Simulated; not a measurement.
# PrSi2Au2Zn, r2SCAN: a self-consistent calculation at fixed positions

Program: an electronic-structure code (development build), plane waves with its own PAW datasets. The cell is a crystal's, with a point defect. It was generated, and needn't be a real material.

## Input

Lengths are in Å, energies in eV and positions fractional. Keys for the starting density, mixing and convergence are left out.

```yaml
crystal:
  lattice:
    - [0.018378, 4.59001, 0.010292]
    - [4.574431, 0.018378, -0.017701]
    - [2.317364, 2.292008, -5.41284]
  atoms:
    - { symbol: Pr, position: [0.983331, 0.046621, 0.973483] }
    - { symbol: Si, position: [0.359638, 0.373587, 0.233943] }
    - { symbol: Si, position: [0.606735, 0.592512, 0.802498] }
    - { symbol: Au, position: [0.761071, 0.219463, 0.514745] }
    - { symbol: Au, position: [0.233883, 0.765812, 0.502126] }
    - { symbol: Zn, position: [0.721348, 0.73692, 0.454529] }
kpoints:
  mp_grid: { grid: [4, 4, 4], shift: [0.0, 0.5, 0.5] }
magnetization:
  spin_polarized: false
scf:
  occupations: { method: fermi_dirac }
  lower_state_search: standard
hamiltonian:
  pseudopotentials: { kind: paw }
  xc: r2scan
basis:
  ecutwfc: 500
```

## Result

- Free energy: -37875.8134 eV per cell, -6312.6356 eV per atom (its zero depends on the PAW datasets)
- Energy extrapolated to zero smearing: -37875.6428 eV per cell
- Valence electrons: 71
- k-points at the start of the run: 32
- Spin: not polarised

Electrons near each atom are the smooth valence density's integral over a sphere (radii in Å: Pr 1.40, Si 1.40, Au 1.40, Zn 1.40). The spheres may overlap, only waves up to 11 Å⁻¹ are summed, and the values aren't ionic charges.

| Atom | Electrons |
|---|---|
| Pr 1 | 10.42 |
| Si 2 | 3.27 |
| Si 3 | 3.91 |
| Au 4 | 18.13 |
| Au 5 | 18.19 |
| Zn 6 | 12.87 |

Long-wave Fourier components of the smooth valence density, as its integral over the cell times exp(-iG·r), in electrons:

| h k l | d, Å | Re | Im |
|---|---|---|---|
| 0 0 1 | 5.409 | -31.8 | 0.19 |
| 1 0 0 | 4.232 | 5.80 | 10.3 |
| 0 1 1 | 4.225 | 5.18 | -10.2 |
| 1 0 1 | 4.218 | 5.04 | -6.46 |
| 0 1 0 | 4.201 | 7.94 | 7.33 |
| 1 1 1 | 3.253 | -8.76 | 4.54 |
| 1 -1 0 | 3.227 | -7.35 | 4.00 |
| 0 1 2 | 2.843 | 2.36 | 6.46 |
| 1 0 -1 | 2.842 | 4.15 | -8.25 |
| 1 0 2 | 2.829 | 3.23 | 7.67 |
| 0 1 -1 | 2.821 | -0.45 | -10.4 |
| 1 1 2 | 2.791 | 21.9 | -6.26 |
| 1 1 0 | 2.785 | 19.1 | -1.67 |
| 1 -1 -1 | 2.782 | 18.6 | 3.14 |

This state isn't known to be the ground state.
